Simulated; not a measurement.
# Zn7S8, r2SCAN: a self-consistent calculation at fixed positions

Program: an electronic-structure code (development build), plane waves with its own PAW datasets. The cell is a crystal's, with a point defect. It was generated, and needn't be a real material.

## Input

Lengths are in Å, energies in eV and positions fractional. Keys for the starting density, mixing and convergence are left out.

```yaml
crystal:
  lattice:
    - [0.0, 5.41075411, 5.41075411]
    - [5.41075411, 0.0, 5.41075411]
    - [5.41075411, 5.41075411, 0.0]
  atoms:
    - { symbol: Zn, position: [0.0, 0.0, 0.5] }
    - { symbol: Zn, position: [0.0, 0.5, 0.0] }
    - { symbol: Zn, position: [0.0, 0.5, 0.5] }
    - { symbol: Zn, position: [0.5, 0.0, 0.0] }
    - { symbol: Zn, position: [0.5, 0.0, 0.5] }
    - { symbol: Zn, position: [0.5, 0.5, 0.0] }
    - { symbol: Zn, position: [0.5, 0.5, 0.5] }
    - { symbol: S, position: [0.125, 0.125, 0.125], spin: 0.5 }
    - { symbol: S, position: [0.125, 0.125, 0.625], spin: 0.5 }
    - { symbol: S, position: [0.125, 0.625, 0.125], spin: 0.5 }
    - { symbol: S, position: [0.125, 0.625, 0.625] }
    - { symbol: S, position: [0.625, 0.125, 0.125], spin: 0.5 }
    - { symbol: S, position: [0.625, 0.125, 0.625] }
    - { symbol: S, position: [0.625, 0.625, 0.125] }
    - { symbol: S, position: [0.625, 0.625, 0.625] }
kpoints:
  mp_grid: { grid: [3, 3, 3], shift: [0.0, 0.0, 0.0] }
magnetization:
  spin_polarized: true
scf:
  occupations: { method: gaussian, width: 0.0109 }
hamiltonian:
  pseudopotentials: { kind: paw }
  xc: r2scan
basis:
  ecutwfc: 500
```

## Result

- Free energy: -30537.4236 eV per cell, -2035.8282 eV per atom (its zero depends on the PAW datasets)
- Energy extrapolated to zero smearing: -30537.4229 eV per cell
- Valence electrons: 132
- k-points at the start of the run: 4
- Spin: collinear
- Total spin moment of the cell: about 1.8 μB

Electrons near each atom are the smooth valence density's integral over a sphere (radii in Å: Zn 1.40, S 1.32). The spheres may overlap, only waves up to 11 Å⁻¹ are summed, and the values aren't ionic charges. The spin moments are the program's own, from other spheres that don't overlap.

| Atom | Electrons | Spin moment, μB |
|---|---|---|
| Zn 1 | 11.42 | 0.01 |
| Zn 2 | 11.42 | 0.01 |
| Zn 3 | 11.42 | 0.01 |
| Zn 4 | 11.42 | 0.01 |
| Zn 5 | 11.42 | 0.01 |
| Zn 6 | 11.42 | 0.01 |
| Zn 7 | 11.42 | 0.00 |
| S 8 | 5.27 | 0.29 |
| S 9 | 5.27 | 0.29 |
| S 10 | 5.27 | 0.29 |
| S 11 | 5.46 | 0.01 |
| S 12 | 5.27 | 0.29 |
| S 13 | 5.46 | 0.01 |
| S 14 | 5.46 | 0.01 |
| S 15 | 5.46 | 0.01 |

Long-wave Fourier components of the smooth valence density, as its integral over the cell times exp(-iG·r), in electrons:

| h k l | d, Å | Re | Im |
|---|---|---|---|
| 0 0 1 | 6.248 | -10.8 | -0.01 |
| 0 1 0 | 6.248 | -10.8 | -0.01 |
| 1 0 0 | 6.248 | -10.8 | -0.01 |
| 1 1 1 | 6.248 | -10.8 | 0.01 |
| 0 1 1 | 5.411 | -10.4 | 0.00 |
| 1 0 1 | 5.411 | -10.4 | 0.00 |
| 1 1 0 | 5.411 | -10.4 | 0.00 |
| 0 1 -1 | 3.826 | -9.34 | 0.00 |
| 1 0 -1 | 3.826 | -9.34 | 0.00 |
| 1 1 2 | 3.826 | -9.34 | 0.00 |
| 1 2 1 | 3.826 | -9.34 | 0.00 |
| 1 -1 0 | 3.826 | -9.34 | 0.00 |
| 2 1 1 | 3.826 | -9.34 | 0.00 |
| 0 1 2 | 3.263 | -8.70 | 0.09 |

This state isn't known to be the ground state.
